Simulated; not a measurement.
# FeNi, PBEsol: a self-consistent calculation at fixed positions

Program: an electronic-structure code (development build), plane waves with its own PAW datasets. The cell is a known structure type with other elements put in, at an estimated volume. It was generated, and needn't be a real material.

## Input

Lengths are in Å, energies in eV and positions fractional. Keys for the starting density, mixing and convergence are left out.

```yaml
crystal:
  lattice:
    - [2.57880418, 0.0, 0.0]
    - [-1.28940209, 2.23330993, 0.0]
    - [0.0, 0.0, 4.17766277]
  atoms:
    - { symbol: Fe, position: [0.333333333, 0.666666667, 0.25], spin: 3.22, spin_axis: [-0.64659, 0.29514, 0.70343] }
    - { symbol: Ni, position: [0.666666667, 0.333333333, 0.75], spin: 1.61, spin_axis: [0.78715, -0.56407, 0.24942] }
kpoints:
  mp_grid: { grid: [8, 8, 4], shift: [0.0, 0.0, 0.0] }
magnetization:
  noncollinear: true
  spin_orbit: false
scf:
  occupations: { method: fermi_dirac }
hamiltonian:
  pseudopotentials: { kind: paw }
  xc: pbesol
basis:
  ecutwfc: 420
```

## Result

The moments were held by a constraint that the input above leaves out: spin_locking {"lock_directions": true}.

- Free energy: -10253.5358 eV per cell, -5126.7679 eV per atom (its zero depends on the PAW datasets)
- Energy extrapolated to zero smearing: -10253.4866 eV per cell
- Valence electrons: 34
- k-points at the start of the run: 30
- Spin: spinor wavefunctions
- Total spin moment of the cell: about (-1.7, 0.8, 1.9) μB

Electrons near each atom are the smooth valence density's integral over a sphere (radii in Å: Fe 1.40, Ni 1.38). The spheres may overlap, only waves up to 11 Å⁻¹ are summed, and the values aren't ionic charges. The spin moments are the program's own, under a smooth weight round each atom that overlaps its neighbours', so an atom can show some of a neighbour's spin and they needn't add up to the total.

| Atom | Electrons | Spin moment (x, y, z), μB |
|---|---|---|
| Fe 1 | 15.76 | -1.67, 0.76, 1.81 |
| Ni 2 | 17.79 | -0.03, 0.01, 0.03 |

Long-wave Fourier components of the smooth valence density, as the integral over the cell of the density times exp(-iG·r), in electrons:

| h k l | d, Å | Re | Im |
|---|---|---|---|
| 0 0 1 | 4.178 | 0.00 | 2.16 |
| 0 1 0 | 2.233 | -10.3 | -1.87 |
| 1 0 0 | 2.233 | -10.3 | 1.87 |
| 1 -1 0 | 2.233 | -10.3 | -1.87 |
| 0 0 2 | 2.089 | -19.5 | 0.00 |
| 0 1 1 | 1.970 | 16.0 | -1.04 |
| 0 1 -1 | 1.970 | -16.0 | 1.04 |
| 1 0 1 | 1.970 | -16.0 | -1.04 |
| 1 0 -1 | 1.970 | 16.0 | 1.04 |
| 1 -1 1 | 1.970 | 16.0 | -1.04 |
| 1 -1 -1 | 1.970 | -16.0 | 1.04 |
| 0 1 2 | 1.526 | 7.04 | 1.61 |
| 0 1 -2 | 1.526 | 7.04 | 1.61 |
| 1 0 2 | 1.526 | 7.04 | -1.61 |
